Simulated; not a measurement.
# Se4Mo2, a composed functional: a self-consistent calculation at fixed positions

Program: an electronic-structure code (development build), plane waves with its own PAW datasets. The cell matches entry 2310945 of the Crystallography Open Database, at 1.015 times its volume per atom.

## Input

Lengths are in Å, energies in eV and positions fractional. Keys for the starting density, mixing and convergence are left out.

```yaml
crystal:
  lattice:
    - [1.652209, 2.861708, 0.0]
    - [-1.652209, 2.861708, 0.0]
    - [0.0, 0.0, 12.964411]
  atoms:
    - { symbol: Se, position: [0.3333, 0.3334, 0.625], spin: 0.0 }
    - { symbol: Se, position: [0.6666, 0.6667, 0.125], spin: 0.0 }
    - { symbol: Se, position: [0.3333, 0.3334, 0.875], spin: 0.0 }
    - { symbol: Se, position: [0.6667, 0.6667, 0.375], spin: 0.0 }
    - { symbol: Mo, position: [0.3333, 0.3334, 0.25], spin: 2.0 }
    - { symbol: Mo, position: [0.6666, 0.6667, 0.75], spin: 2.0 }
kpoints:
  mp_grid: { grid: [4, 4, 1], shift: [0, 0, 0] }
magnetization:
  spin_polarized: true
scf:
  occupations: { method: gaussian, width: 0.2299 }
hamiltonian:
  pseudopotentials: { kind: paw }
  xc: { exchange: pbe, correlation: pbe, exx: { coeff: 0.113 } }
basis:
  ecutwfc: 420
```

## Result

The hybrid ran on the mesh above. Its free energy and density were then corrected to a 6×6×2 mesh, by adding the change that a PBE run showed between the two meshes.

- Free energy: -31796.2779 eV per cell, -5299.3797 eV per atom (its zero depends on the PAW datasets)
- Valence electrons: 92
- k-points at the start of the run: 10
- Spin: collinear, with every site's spin moment under 0.01 μB

Electrons near each atom are the smooth valence density's integral over a sphere (radii in Å: Se 1.40, Mo 1.40). The spheres may overlap, only waves up to 11 Å⁻¹ are summed, and the values aren't ionic charges.

| Atom | Electrons |
|---|---|
| Se 1 | 15.24 |
| Se 2 | 15.24 |
| Se 3 | 15.24 |
| Se 4 | 15.24 |
| Mo 5 | 12.89 |
| Mo 6 | 12.89 |

Long-wave Fourier components of the smooth valence density, as its integral over the cell times exp(-iG·r), in electrons:

| h k l | d, Å | Re | Im |
|---|---|---|---|
| 0 0 2 | 6.482 | -24.2 | 0.00 |
| 0 0 4 | 3.241 | -28.9 | 0.00 |
| 1 0 0 | 2.862 | -28.4 | -0.01 |
| 0 1 0 | 2.862 | -28.5 | 0.01 |
| 1 1 0 | 2.862 | -28.4 | 0.00 |
| 1 0 1 | 2.794 | 13.1 | 0.00 |
| 1 0 -1 | 2.794 | -13.1 | 0.00 |
| 0 1 1 | 2.794 | 13.1 | 0.00 |
| 0 1 -1 | 2.794 | -13.1 | 0.00 |
| 1 1 1 | 2.794 | -13.1 | 0.00 |
| 1 1 -1 | 2.794 | 13.1 | -0.01 |
| 1 0 2 | 2.618 | 6.50 | 0.01 |
| 1 0 -2 | 2.618 | 6.51 | 0.00 |
| 0 1 2 | 2.618 | 6.50 | 0.00 |

This state isn't known to be the ground state.
